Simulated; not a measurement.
# Tl6Sm2, a composed functional: a self-consistent calculation at fixed positions

Program: an electronic-structure code (development build), plane waves with its own PAW datasets. The cell is strained, with displaced atoms. It was generated, and needn't be a real material.

## Input

Lengths are in Å, energies in eV and positions fractional. Keys for the starting density, mixing and convergence are left out.

```yaml
crystal:
  lattice:
    - [4.754077, -0.015888, -4.685973]
    - [0.088868, 4.825025, 0.104756]
    - [4.844741, 0.193624, 4.776637]
  atoms:
    - { symbol: Tl, position: [0.244971, 0.495926, 0.749701] }
    - { symbol: Tl, position: [0.74646, 0.489335, 0.244982] }
    - { symbol: Tl, position: [0.022036, 0.01095, 0.512542] }
    - { symbol: Tl, position: [0.501268, 0.99794, 0.987696] }
    - { symbol: Tl, position: [0.258249, 0.499743, 0.250731] }
    - { symbol: Tl, position: [0.745909, 0.508731, 0.747647] }
    - { symbol: Sm, position: [0.000723, 0.985665, 0.003354] }
    - { symbol: Sm, position: [0.500267, 0.005098, 0.510204] }
kpoints:
  mp_grid: { grid: [3, 4, 3], shift: [0.0, 0.5, 0.0] }
magnetization:
  spin_polarized: false
scf:
  occupations: { method: fermi_dirac }
  lower_state_search: "off"
hamiltonian:
  pseudopotentials: { kind: paw }
  xc: { exchange: { pbe: 0.25, slater: 0.75 }, correlation: pbe }
basis:
  ecutwfc: 420
```

## Result

- Free energy: -82977.5629 eV per cell, -10372.1954 eV per atom (its zero depends on the PAW datasets)
- Energy extrapolated to zero smearing: -82976.7055 eV per cell
- Valence electrons: 110
- k-points at the start of the run: 18
- Spin: not polarised

Electrons near each atom are the smooth valence density's integral over a sphere (radii in Å: Tl 1.40, Sm 1.40). The spheres may overlap, only waves up to 11 Å⁻¹ are summed, and the values aren't ionic charges.

| Atom | Electrons |
|---|---|
| Tl 1 | 11.31 |
| Tl 2 | 11.28 |
| Tl 3 | 11.30 |
| Tl 4 | 11.30 |
| Tl 5 | 11.29 |
| Tl 6 | 11.29 |
| Sm 7 | 13.65 |
| Sm 8 | 13.66 |

Long-wave Fourier components of the smooth valence density, as its integral over the cell times exp(-iG·r), in electrons:

| h k l | d, Å | Re | Im |
|---|---|---|---|
| 0 0 1 | 6.795 | 0.14 | 2.37 |
| 1 0 0 | 6.675 | -0.88 | -1.49 |
| 0 1 0 | 4.819 | 4.36 | -0.23 |
| 1 0 1 | 4.796 | 4.64 | 1.36 |
| 1 0 -1 | 4.727 | 4.39 | 1.82 |
| 0 1 1 | 4.041 | -0.89 | 3.92 |
| 1 -1 0 | 3.917 | 0.66 | -1.77 |
| 1 1 0 | 3.897 | 0.23 | -0.54 |
| 0 1 -1 | 3.829 | 0.68 | 0.18 |
| 1 1 1 | 3.463 | 3.99 | -0.70 |
| 1 -1 -1 | 3.450 | 3.62 | 0.22 |
| 0 0 2 | 3.397 | 3.34 | -2.34 |
| 1 -1 1 | 3.340 | 3.50 | -0.37 |
| 2 0 0 | 3.337 | 3.31 | -2.75 |

This state isn't known to be the ground state.
